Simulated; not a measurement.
# Ce2As2Cd2O2, a composed functional: a self-consistent calculation at fixed positions

Program: an electronic-structure code (development build), plane waves with its own PAW datasets. The cell is disordered. It was generated, and needn't be a real material.

## Input

Lengths are in Å, energies in eV and positions fractional. Keys for the starting density, mixing and convergence are left out.

```yaml
crystal:
  lattice:
    - [5.244712, -0.520371, 0.281464]
    - [0.285985, 6.105601, 0.599516]
    - [-0.0468, -0.790337, 5.13523]
  atoms:
    - { symbol: Ce, position: [0.705599, 0.657931, 0.396029] }
    - { symbol: Ce, position: [0.200496, 0.316434, 0.161976] }
    - { symbol: As, position: [0.448606, 0.769415, 0.917619] }
    - { symbol: As, position: [0.897003, 0.925668, 0.949537] }
    - { symbol: Cd, position: [0.700792, 0.284924, 0.7951] }
    - { symbol: Cd, position: [0.212209, 0.925703, 0.534903] }
    - { symbol: O, position: [0.269744, 0.524359, 0.6447] }
    - { symbol: O, position: [0.815537, 0.090439, 0.407713] }
kpoints:
  mp_grid: { grid: [4, 3, 4], shift: [0.5, 0.5, 0.0] }
magnetization:
  spin_polarized: false
scf:
  occupations: { method: fermi_dirac, width: 0.0167 }
  lower_state_search: "off"
hamiltonian:
  pseudopotentials: { kind: paw }
  xc: { exchange: pbe, correlation: lda }
basis:
  ecutwfc: 420
```

## Result

- Free energy: -40837.2006 eV per cell, -5104.6501 eV per atom (its zero depends on the PAW datasets)
- Energy extrapolated to zero smearing: -40837.1947 eV per cell
- Valence electrons: 106
- k-points at the start of the run: 24
- Spin: not polarised

Electrons near each atom are the smooth valence density's integral over a sphere (radii in Å: Ce 1.40, As 1.40, Cd 1.40, O 0.95). The spheres may overlap, only waves up to 11 Å⁻¹ are summed, and the values aren't ionic charges.

| Atom | Electrons |
|---|---|
| Ce 1 | 9.39 |
| Ce 2 | 9.31 |
| As 3 | 14.10 |
| As 4 | 14.17 |
| Cd 5 | 18.80 |
| Cd 6 | 18.86 |
| O 7 | 5.52 |
| O 8 | 5.52 |

Long-wave Fourier components of the smooth valence density, as its integral over the cell times exp(-iG·r), in electrons:

| h k l | d, Å | Re | Im |
|---|---|---|---|
| 0 1 0 | 6.127 | 16.3 | 7.14 |
| 1 0 0 | 5.264 | -1.35 | 3.15 |
| 0 0 1 | 5.180 | 1.27 | 19.8 |
| 1 -1 0 | 4.081 | 0.04 | 2.28 |
| 0 1 -1 | 4.062 | -4.37 | -3.80 |
| 1 1 0 | 3.909 | 28.0 | -7.96 |
| 0 1 1 | 3.857 | -0.69 | -0.04 |
| 1 0 1 | 3.801 | -10.6 | 4.99 |
| 1 0 -1 | 3.592 | 1.44 | 21.5 |
| 1 -1 1 | 3.336 | 10.1 | 0.20 |
| 1 1 1 | 3.133 | -3.40 | 31.6 |
| 1 1 -1 | 3.108 | -1.86 | -13.5 |
| 1 -1 -1 | 3.090 | -0.76 | 33.6 |
| 0 2 0 | 3.063 | -6.87 | 21.1 |

This state isn't known to be the ground state.
